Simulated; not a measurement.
# KZn4P3, a composed functional: a self-consistent calculation at fixed positions

Program: an electronic-structure code (development build), plane waves with its own PAW datasets. The cell is a known structure type with other elements put in, at an estimated volume. It was generated, and needn't be a real material.

## Input

Lengths are in Å, energies in eV and positions fractional. Keys for the starting density, mixing and convergence are left out.

```yaml
crystal:
  lattice:
    - [4.006251, 0.0, 0.0]
    - [-2.003125, 3.46952, 0.0]
    - [-2.003125, 1.156507, 10.853219]
  atoms:
    - { symbol: K, position: [0.5, 0.5, 0.5] }
    - { symbol: Zn, position: [0.09027, 0.90973, 0.27081] }
    - { symbol: Zn, position: [0.90973, 0.09027, 0.72919] }
    - { symbol: Zn, position: [0.30177, 0.69823, 0.90531] }
    - { symbol: Zn, position: [0.69823, 0.30177, 0.09469] }
    - { symbol: P, position: [0.22904, 0.77096, 0.68712] }
    - { symbol: P, position: [0.77096, 0.22904, 0.31288] }
    - { symbol: P, position: [0.0, 0.0, 0.0] }
kpoints:
  mp_grid: { grid: [5, 5, 2], shift: [0.0, 0.0, 0.5] }
magnetization:
  spin_polarized: false
scf:
  occupations: { method: gaussian, width: 0.0128 }
  lower_state_search: "off"
hamiltonian:
  pseudopotentials: { kind: paw }
  xc: { exchange: r2scan, correlation: pbe }
basis:
  ecutwfc: 500
```

## Result

- Free energy: -17123.8541 eV per cell, -2140.4818 eV per atom (its zero depends on the PAW datasets)
- Energy extrapolated to zero smearing: -17123.8541 eV per cell
- Valence electrons: 72
- k-points at the start of the run: 15
- Spin: not polarised

Electrons near each atom are the smooth valence density's integral over a sphere (radii in Å: K 1.40, Zn 1.40, P 1.39). The spheres may overlap, only waves up to 11 Å⁻¹ are summed, and the values aren't ionic charges.

| Atom | Electrons |
|---|---|
| K 1 | 7.93 |
| Zn 2 | 11.37 |
| Zn 3 | 11.37 |
| Zn 4 | 11.22 |
| Zn 5 | 11.22 |
| P 6 | 4.75 |
| P 7 | 4.75 |
| P 8 | 4.71 |

Long-wave Fourier components of the smooth valence density, as its integral over the cell times exp(-iG·r), in electrons:

| h k l | d, Å | Re | Im |
|---|---|---|---|
| 0 0 1 | 10.853 | 8.72 | 0.00 |
| 0 0 2 | 5.427 | -6.97 | 0.00 |
| 0 0 3 | 3.618 | 4.70 | 0.00 |
| 1 -1 -1 | 3.450 | 6.81 | 0.00 |
| 1 0 0 | 3.450 | 6.81 | 0.00 |
| 0 1 0 | 3.450 | 6.81 | 0.00 |
| 1 0 -1 | 3.393 | -3.29 | 0.00 |
| 1 -1 0 | 3.393 | -3.29 | 0.00 |
| 0 1 1 | 3.393 | -3.29 | 0.00 |
| 0 1 -1 | 3.192 | 4.52 | 0.00 |
| 1 -1 -2 | 3.192 | 4.52 | 0.00 |
| 1 0 1 | 3.192 | 4.52 | 0.00 |
| 0 1 2 | 3.062 | -34.1 | 0.00 |
| 1 0 -2 | 3.062 | -34.1 | 0.00 |

This state isn't known to be the ground state.
